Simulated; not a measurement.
# K2OsO2Cl4, a composed functional: a self-consistent calculation at fixed positions

Program: an electronic-structure code (development build), plane waves with its own PAW datasets. The cell is strained, with displaced atoms. It was generated, and needn't be a real material.

## Input

Lengths are in Å, energies in eV and positions fractional. Keys for the starting density, mixing and convergence are left out.

```yaml
crystal:
  lattice:
    - [-3.428667, 3.419563, 4.295214]
    - [3.413872, -3.431403, 4.292853]
    - [3.414693, 3.417428, -4.304671]
  atoms:
    - { symbol: K, position: [0.744962, 0.253904, 0.513462] }
    - { symbol: K, position: [0.273135, 0.766164, 0.510746] }
    - { symbol: Os, position: [0.011903, 0.999573, 0.991199] }
    - { symbol: O, position: [0.198624, 0.20304, 0.001928] }
    - { symbol: O, position: [0.824106, 0.8264, 0.037924] }
    - { symbol: Cl, position: [0.257114, 0.245703, 0.487404] }
    - { symbol: Cl, position: [0.255985, 0.759721, 0.012951] }
    - { symbol: Cl, position: [0.765379, 0.767695, 0.53206] }
    - { symbol: Cl, position: [0.747735, 0.270005, 0.00442] }
kpoints:
  mp_grid: { grid: [2, 2, 2], shift: [0, 0, 0] }
magnetization:
  spin_polarized: false
scf:
  occupations: { method: cold, width: 0.0574 }
hamiltonian:
  pseudopotentials: { kind: paw }
  xc: { preset: r2scan0, exx: 0.114 }
basis:
  ecutwfc: 500
```

## Result

The hybrid ran on the mesh above. Its free energy and density were then corrected to a 4×4×4 mesh, by adding the change that an r2SCAN run showed between the two meshes.

- Free energy: -19958.3841 eV per cell, -2217.5982 eV per atom (its zero depends on the PAW datasets)
- Valence electrons: 74
- k-points at the start of the run: 8
- Spin: not polarised

Electrons near each atom are the smooth valence density's integral over a sphere (radii in Å: K 1.40, Os 1.40, O 0.95, Cl 1.28). The spheres may overlap, only waves up to 11 Å⁻¹ are summed, and the values aren't ionic charges.

| Atom | Electrons |
|---|---|
| K 1 | 7.82 |
| K 2 | 7.82 |
| Os 3 | 16.23 |
| O 4 | 5.87 |
| O 5 | 5.68 |
| Cl 6 | 6.30 |
| Cl 7 | 6.28 |
| Cl 8 | 6.39 |
| Cl 9 | 6.21 |

Long-wave Fourier components of the smooth valence density, as its integral over the cell times exp(-iG·r), in electrons:

| h k l | d, Å | Re | Im |
|---|---|---|---|
| 0 1 -1 | 5.356 | 15.3 | -0.47 |
| 1 0 -1 | 5.354 | 18.5 | -1.30 |
| 1 0 0 | 5.342 | 15.7 | -1.13 |
| 0 1 0 | 5.336 | 17.9 | -0.42 |
| 1 -1 0 | 4.841 | 9.40 | -2.02 |
| 0 0 1 | 4.822 | 9.34 | 0.44 |
| 1 1 -1 | 4.294 | 10.6 | -1.61 |
| 1 -1 1 | 3.418 | 14.0 | -1.48 |
| 1 -1 -1 | 3.414 | 14.0 | -0.41 |
| 1 1 -2 | 3.214 | 12.0 | -2.12 |
| 2 0 -1 | 3.213 | 12.4 | -3.07 |
| 0 2 -1 | 3.212 | 12.8 | 0.31 |
| 1 1 0 | 3.200 | 13.3 | -0.75 |
| 1 -2 1 | 2.885 | 11.7 | -0.18 |

This state isn't known to be the ground state.
